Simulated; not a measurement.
# Rb2Ag2As2, a composed functional: a self-consistent calculation at fixed positions

Program: an electronic-structure code (development build), plane waves with its own PAW datasets. The cell is a known structure type with other elements put in, then strained and with its atoms displaced. It was generated, and needn't be a real material.

## Input

Lengths are in Å, energies in eV and positions fractional. Keys for the starting density, mixing and convergence are left out.

```yaml
crystal:
  lattice:
    - [4.750604, -0.023151, 0.040035]
    - [-2.395351, 4.257042, -0.021571]
    - [0.07329, -0.003285, 8.663324]
  atoms:
    - { symbol: Rb, position: [0.964577, 0.932945, 0.973307] }
    - { symbol: Rb, position: [0.941705, 0.953266, 0.496947] }
    - { symbol: Ag, position: [0.352827, 0.664719, 0.725579] }
    - { symbol: Ag, position: [0.662628, 0.319622, 0.249005] }
    - { symbol: As, position: [0.332892, 0.665035, 0.271016] }
    - { symbol: As, position: [0.732979, 0.37687, 0.752197] }
kpoints:
  mp_grid: { grid: [3, 3, 1], shift: [0, 0, 0] }
magnetization:
  spin_polarized: false
scf:
  occupations: { method: fermi_dirac }
hamiltonian:
  pseudopotentials: { kind: paw }
  xc:
    exchange: pbe
    correlation: pbe
    exx: { coeff: 0.432, omega: 0.323 }
basis:
  ecutwfc: 420
```

## Result

The hybrid ran on the mesh above. Its free energy and density were then corrected to a 4×4×2 mesh, by adding the change that a PBE run showed between the two meshes.

- Free energy: -31450.9976 eV per cell, -5241.8329 eV per atom (its zero depends on the PAW datasets)
- Valence electrons: 86
- k-points at the start of the run: 5
- Spin: not polarised

Electrons near each atom are the smooth valence density's integral over a sphere (radii in Å: Rb 1.40, Ag 1.40, As 1.40). The spheres may overlap, only waves up to 11 Å⁻¹ are summed, and the values aren't ionic charges.

| Atom | Electrons |
|---|---|
| Rb 1 | 7.50 |
| Rb 2 | 7.52 |
| Ag 3 | 18.03 |
| Ag 4 | 17.97 |
| As 5 | 13.81 |
| As 6 | 13.89 |

Long-wave Fourier components of the smooth valence density, as its integral over the cell times exp(-iG·r), in electrons:

| h k l | d, Å | Re | Im |
|---|---|---|---|
| 0 0 1 | 8.662 | -4.44 | 1.10 |
| 0 0 2 | 4.331 | -42.6 | 0.85 |
| 0 1 0 | 4.245 | -18.2 | 5.33 |
| 1 -1 0 | 4.162 | -16.1 | 1.66 |
| 1 0 0 | 4.128 | -13.3 | 5.68 |
| 0 1 -1 | 3.813 | 9.54 | 0.09 |
| 0 1 1 | 3.811 | -6.63 | -5.73 |
| 1 -1 1 | 3.774 | -5.06 | -3.14 |
| 1 0 1 | 3.748 | 4.59 | 6.68 |
| 1 -1 -1 | 3.730 | 7.55 | -6.78 |
| 1 0 -1 | 3.706 | -0.27 | -1.53 |
| 0 1 -2 | 3.033 | 31.0 | 0.69 |
| 0 1 2 | 3.031 | 32.0 | 4.51 |
| 1 -1 2 | 3.024 | 32.3 | -0.04 |

This state isn't known to be the ground state.
